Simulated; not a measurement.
# Cr2N2, r2SCAN +U: a self-consistent calculation at fixed positions

Program: an electronic-structure code (development build), plane waves with its own PAW datasets. The cell is a known structure type with other elements put in, at an estimated volume. It was generated, and needn't be a real material.

## Input

Lengths are in Å, energies in eV and positions fractional. Keys for the starting density, mixing and convergence are left out.

```yaml
crystal:
  lattice:
    - [4.1771438, 2.0885719, 2.0885719]
    - [2.0885719, 4.1771438, 2.0885719]
    - [2.0885719, 2.0885719, 4.1771438]
  atoms:
    - { symbol: Cr, position: [0.0, 0.0, 0.0], spin: 3.0 }
    - { symbol: Cr, position: [0.5, 0.5, 0.5], spin: -3.0 }
    - { symbol: "N", position: [0.25, 0.25, 0.25] }
    - { symbol: "N", position: [0.75, 0.75, 0.75] }
kpoints:
  mp_grid: { grid: [7, 7, 7], shift: [0.0, 0.0, 0.0] }
magnetization:
  spin_polarized: true
scf:
  occupations: { method: fermi_dirac }
hamiltonian:
  pseudopotentials: { kind: paw }
  xc: r2scan
  hubbard:
    projectors: all-electron-ortho-atomic
    sites: [{ species: Cr, l: d, u_eff: 6.22 }]
basis:
  ecutwfc: 500
```

## Result

- Free energy: -7531.2867 eV per cell, -1882.8217 eV per atom (its zero depends on the PAW datasets)
- Energy extrapolated to zero smearing: -7531.2867 eV per cell
- Valence electrons: 38
- k-points at the start of the run: 44
- Spin: collinear
- Total spin moment of the cell: about 0.0 μB

Electrons near each atom are the smooth valence density's integral over a sphere (radii in Å: Cr 1.40, N 1.02). The spheres may overlap, only waves up to 11 Å⁻¹ are summed, and the values aren't ionic charges. The spin moments are the program's own, from other spheres that don't overlap.

| Atom | Electrons | Spin moment, μB |
|---|---|---|
| Cr 1 | 13.84 | 2.68 |
| Cr 2 | 13.84 | -2.68 |
| N 3 | 5.13 | 0.00 |
| N 4 | 5.13 | 0.00 |

Long-wave Fourier components of the smooth valence density, as its integral over the cell times exp(-iG·r), in electrons:

| h k l | d, Å | Re | Im |
|---|---|---|---|
| 0 1 1 | 2.412 | 10.2 | 0.00 |
| 1 0 1 | 2.412 | 10.2 | 0.00 |
| 1 1 0 | 2.412 | 10.2 | 0.00 |
| 2 2 2 | 2.412 | 10.2 | 0.00 |
| 1 1 2 | 2.089 | 18.4 | 0.00 |
| 1 2 1 | 2.089 | 18.4 | 0.00 |
| 2 1 1 | 2.089 | 18.4 | 0.00 |
| 2 3 3 | 1.477 | 10.7 | 0.00 |
| 3 2 3 | 1.477 | 10.7 | 0.00 |
| 0 1 -1 | 1.477 | 10.7 | 0.00 |
| 1 0 -1 | 1.477 | 10.7 | 0.00 |
| 1 -1 0 | 1.477 | 10.7 | 0.00 |
| 3 3 2 | 1.477 | 10.7 | 0.00 |
| 3 3 4 | 1.260 | 5.31 | 0.00 |

This state isn't known to be the ground state.
